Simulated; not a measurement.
# Lu2Si2Al, a composed functional: a self-consistent calculation at fixed positions

Program: an electronic-structure code (development build), plane waves with its own PAW datasets. The cell is strained, with displaced atoms. It was generated, and needn't be a real material.

## Input

Lengths are in Å, energies in eV and positions fractional. Keys for the starting density, mixing and convergence are left out.

```yaml
crystal:
  lattice:
    - [-0.021044, -0.001594, 3.991869]
    - [4.135909, -2.838005, 1.97493]
    - [4.155425, 2.835733, -2.019195]
  atoms:
    - { symbol: Lu, position: [0.514804, 0.703365, 0.718888] }
    - { symbol: Lu, position: [0.497708, 0.291677, 0.291814] }
    - { symbol: Si, position: [0.815394, 0.710178, 0.313198] }
    - { symbol: Si, position: [0.226023, 0.284842, 0.705805] }
    - { symbol: Al, position: [0.997412, 0.00532, 0.004419] }
kpoints:
  mp_grid: { grid: [6, 4, 4], shift: [0.0, 0.5, 0.5] }
magnetization:
  spin_polarized: false
scf:
  occupations: { method: fermi_dirac, width: 0.0461 }
  lower_state_search: "off"
hamiltonian:
  pseudopotentials: { kind: paw }
  xc: { exchange: r2scan, correlation: pbe }
basis:
  ecutwfc: 500
```

## Result

- Free energy: -31305.3928 eV per cell, -6261.0786 eV per atom (its zero depends on the PAW datasets)
- Energy extrapolated to zero smearing: -31305.3866 eV per cell
- Valence electrons: 61
- k-points at the start of the run: 48
- Spin: not polarised

Electrons near each atom are the smooth valence density's integral over a sphere (radii in Å: Lu 1.40, Si 1.40, Al 1.40). The spheres may overlap, only waves up to 11 Å⁻¹ are summed, and the values aren't ionic charges.

| Atom | Electrons |
|---|---|
| Lu 1 | 22.95 |
| Lu 2 | 22.95 |
| Si 3 | 3.64 |
| Si 4 | 3.66 |
| Al 5 | 2.18 |

Long-wave Fourier components of the smooth valence density, as its integral over the cell times exp(-iG·r), in electrons:

| h k l | d, Å | Re | Im |
|---|---|---|---|
| 0 1 0 | 4.683 | -11.1 | -0.25 |
| 0 0 1 | 4.680 | -9.58 | 0.37 |
| 0 1 1 | 4.146 | -29.7 | 0.37 |
| 1 0 -1 | 3.612 | 8.13 | 0.24 |
| 1 1 0 | 3.582 | 5.97 | 0.18 |
| 1 1 -1 | 3.266 | -34.5 | -0.39 |
| 1 0 0 | 3.263 | -34.4 | 1.32 |
| 0 1 -1 | 2.836 | 31.9 | 1.49 |
| 1 0 -2 | 2.576 | 27.7 | 0.76 |
| 1 -1 -1 | 2.575 | 26.7 | -0.57 |
| 1 2 0 | 2.555 | 27.4 | -0.25 |
| 1 1 1 | 2.553 | 28.3 | -1.68 |
| 0 2 1 | 2.485 | 21.3 | -0.06 |
| 0 1 2 | 2.484 | 19.9 | -1.00 |

This state isn't known to be the ground state.
